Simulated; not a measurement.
# Cl6Sc2Rb2, r2SCAN: a self-consistent calculation at fixed positions

Program: an electronic-structure code (development build), plane waves with its own PAW datasets. The cell is a known structure type with other elements put in, then strained and with its atoms displaced. It was generated, and needn't be a real material.

## Input

Lengths are in Å, energies in eV and positions fractional. Keys for the starting density, mixing and convergence are left out.

```yaml
crystal:
  lattice:
    - [7.107778, -0.08956, 0.07343]
    - [-3.63145, 6.241671, -0.001834]
    - [0.060393, 0.033126, 6.08169]
  atoms:
    - { symbol: Cl, position: [0.183425, 0.872321, 0.262665] }
    - { symbol: Cl, position: [0.323037, 0.145536, 0.735151] }
    - { symbol: Cl, position: [0.190971, 0.359391, 0.230894] }
    - { symbol: Cl, position: [0.823091, 0.154783, 0.735773] }
    - { symbol: Cl, position: [0.689769, 0.839363, 0.277781] }
    - { symbol: Cl, position: [0.853242, 0.627657, 0.761297] }
    - { symbol: Sc, position: [0.003109, 0.018571, 0.997481] }
    - { symbol: Sc, position: [0.984856, 0.015719, 0.554425] }
    - { symbol: Rb, position: [0.29766, 0.633131, 0.748793] }
    - { symbol: Rb, position: [0.665847, 0.322082, 0.285714] }
kpoints:
  mp_grid: { grid: [3, 3, 3], shift: [0.5, 0.5, 0.5] }
magnetization:
  spin_polarized: false
scf:
  occupations: { method: fermi_dirac }
  lower_state_search: "off"
hamiltonian:
  pseudopotentials: { kind: paw }
  xc: r2scan
basis:
  ecutwfc: 500
```

## Result

- Free energy: -17359.3744 eV per cell, -1735.9374 eV per atom (its zero depends on the PAW datasets)
- Energy extrapolated to zero smearing: -17359.3336 eV per cell
- Valence electrons: 82
- k-points at the start of the run: 14
- Spin: not polarised

Electrons near each atom are the smooth valence density's integral over a sphere (radii in Å: Cl 1.28, Sc 1.40, Rb 1.40). The spheres may overlap, only waves up to 11 Å⁻¹ are summed, and the values aren't ionic charges.

| Atom | Electrons |
|---|---|
| Cl 1 | 6.27 |
| Cl 2 | 6.33 |
| Cl 3 | 6.26 |
| Cl 4 | 6.41 |
| Cl 5 | 6.30 |
| Cl 6 | 6.24 |
| Sc 7 | 9.71 |
| Sc 8 | 10.00 |
| Rb 9 | 7.45 |
| Rb 10 | 7.44 |

Long-wave Fourier components of the smooth valence density, as its integral over the cell times exp(-iG·r), in electrons:

| h k l | d, Å | Re | Im |
|---|---|---|---|
| 1 -1 0 | 6.232 | 15.7 | 1.18 |
| 0 1 0 | 6.195 | 17.1 | -3.69 |
| 1 0 0 | 6.097 | 18.9 | -0.74 |
| 0 0 1 | 6.080 | -2.57 | 3.43 |
| 1 -1 1 | 4.379 | -0.11 | 0.31 |
| 0 1 1 | 4.365 | -1.63 | 1.26 |
| 1 0 1 | 4.356 | 3.34 | 2.40 |
| 1 -1 -1 | 4.326 | 2.74 | 0.18 |
| 0 1 -1 | 4.315 | -0.21 | -0.39 |
| 1 0 -1 | 4.256 | 0.26 | -7.76 |
| 1 -2 0 | 3.611 | 16.5 | 1.40 |
| 2 -1 0 | 3.553 | 15.0 | 1.59 |
| 1 1 0 | 3.532 | 15.5 | 1.34 |
| 2 -2 0 | 3.116 | -4.62 | 6.05 |

This state isn't known to be the ground state.
